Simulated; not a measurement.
# S2HoRb, PBE: a self-consistent calculation at fixed positions

Program: an electronic-structure code (development build), plane waves with its own PAW datasets. The cell is a known structure type with other elements put in, at an estimated volume. It was generated, and needn't be a real material.

## Input

Lengths are in Å, energies in eV and positions fractional. Keys for the starting density, mixing and convergence are left out.

```yaml
crystal:
  lattice:
    - [2.067566, 3.581128, 0.0]
    - [-2.067566, 3.581128, 0.0]
    - [-2.067566, 1.193706, 7.786521]
  atoms:
    - { symbol: S, position: [0.23239, 0.53522, 0.69717] }
    - { symbol: S, position: [0.76761, 0.46478, 0.30283] }
    - { symbol: Ho, position: [0.5, 0.0, 0.5] }
    - { symbol: Rb, position: [0.0, 0.0, 0.0] }
kpoints:
  mp_grid: { grid: [5, 5, 3], shift: [0.0, 0.5, 0.5] }
magnetization:
  spin_polarized: false
scf:
  occupations: { method: fermi_dirac }
  lower_state_search: "off"
hamiltonian:
  pseudopotentials: { kind: paw }
  xc: pbe
basis:
  ecutwfc: 420
```

## Result

- Free energy: -16395.1008 eV per cell, -4098.7752 eV per atom (its zero depends on the PAW datasets)
- Energy extrapolated to zero smearing: -16394.7481 eV per cell
- Valence electrons: 42
- k-points at the start of the run: 24
- Spin: not polarised

Electrons near each atom are the smooth valence density's integral over a sphere (radii in Å: S 1.32, Ho 1.40, Rb 1.40). The spheres may overlap, only waves up to 11 Å⁻¹ are summed, and the values aren't ionic charges.

| Atom | Electrons |
|---|---|
| S 1 | 5.30 |
| S 2 | 5.30 |
| Ho 3 | 18.80 |
| Rb 4 | 7.46 |

Long-wave Fourier components of the smooth valence density, as its integral over the cell times exp(-iG·r), in electrons:

| h k l | d, Å | Re | Im |
|---|---|---|---|
| 0 0 1 | 7.787 | -15.1 | 0.00 |
| 0 0 2 | 3.893 | 15.0 | 0.00 |
| 0 1 1 | 3.540 | -9.10 | 0.00 |
| 1 0 0 | 3.540 | -9.10 | 0.00 |
| 1 1 0 | 3.540 | -9.10 | 0.00 |
| 0 1 0 | 3.424 | 13.1 | 0.00 |
| 1 0 -1 | 3.424 | 13.1 | 0.00 |
| 1 1 1 | 3.424 | 13.1 | 0.00 |
| 0 1 2 | 3.053 | 23.0 | 0.00 |
| 1 0 1 | 3.053 | 23.0 | 0.00 |
| 1 1 -1 | 3.053 | 23.0 | 0.00 |
| 0 1 -1 | 2.842 | -6.63 | 0.00 |
| 1 0 -2 | 2.842 | -6.63 | 0.00 |
| 1 1 2 | 2.842 | -6.63 | 0.00 |

This state isn't known to be the ground state.
